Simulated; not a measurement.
# H2Sr, Hartree-Fock: a self-consistent calculation at fixed positions

Program: an electronic-structure code (development build), plane waves with its own PAW datasets. The cell is a known structure type with other elements put in, then strained and with its atoms displaced. It was generated, and needn't be a real material.

## Input

Lengths are in Å, energies in eV and positions fractional. Keys for the starting density, mixing and convergence are left out.

```yaml
crystal:
  lattice:
    - [-2.042037, 1.87583, 2.636986]
    - [2.016587, -1.804659, 2.560947]
    - [2.177904, 1.940526, -2.580976]
  atoms:
    - { symbol: H, position: [0.744646, 0.254609, 0.501068] }
    - { symbol: H, position: [0.240223, 0.742453, 0.490181] }
    - { symbol: Sr, position: [0.991112, 0.001471, 0.995691] }
kpoints:
  mp_grid: { grid: [4, 3, 4], shift: [0, 0, 0] }
magnetization:
  spin_polarized: false
scf:
  occupations: { method: fermi_dirac }
hamiltonian:
  pseudopotentials: { kind: paw }
  xc: hf
basis:
  ecutwfc: 420
```

## Result

The hybrid ran on the mesh above. Its free energy and density were then corrected to a 6×6×6 mesh, by adding the change that a PBE run showed between the two meshes.

- Free energy: -3535.0314 eV per cell, -1178.3438 eV per atom (its zero depends on the PAW datasets)
- Valence electrons: 12
- k-points at the start of the run: 26
- Spin: not polarised

Electrons near each atom are the smooth valence density's integral over a sphere (radii in Å: H 0.66, Sr 1.40). The spheres may overlap, only waves up to 11 Å⁻¹ are summed, and the values aren't ionic charges.

| Atom | Electrons |
|---|---|
| H 1 | 0.73 |
| H 2 | 0.73 |
| Sr 3 | 8.06 |

Long-wave Fourier components of the smooth valence density, as the integral over the cell of the density times exp(-iG·r), in electrons:

| h k l | d, Å | Re | Im |
|---|---|---|---|
| 1 0 -1 | 3.278 | 5.22 | 0.15 |
| 0 1 0 | 3.243 | 5.05 | -0.05 |
| 1 0 0 | 3.115 | 4.93 | 0.28 |
| 0 1 -1 | 3.030 | 4.78 | -0.17 |
| 0 0 1 | 2.918 | 2.67 | 0.07 |
| 1 -1 0 | 2.727 | 2.41 | 0.20 |
| 1 1 -1 | 2.598 | 2.23 | 0.03 |
| 1 -1 -1 | 2.093 | 3.80 | 0.11 |
| 1 1 0 | 1.954 | 3.25 | 0.16 |
| 1 1 -2 | 1.927 | 3.14 | -0.01 |
| 2 0 -1 | 1.908 | 3.05 | 0.24 |
| 1 -1 1 | 1.904 | 3.03 | 0.25 |
| 0 2 -1 | 1.855 | 2.84 | -0.10 |
| 0 1 1 | 1.778 | 1.72 | 0.03 |

This state isn't known to be the ground state.
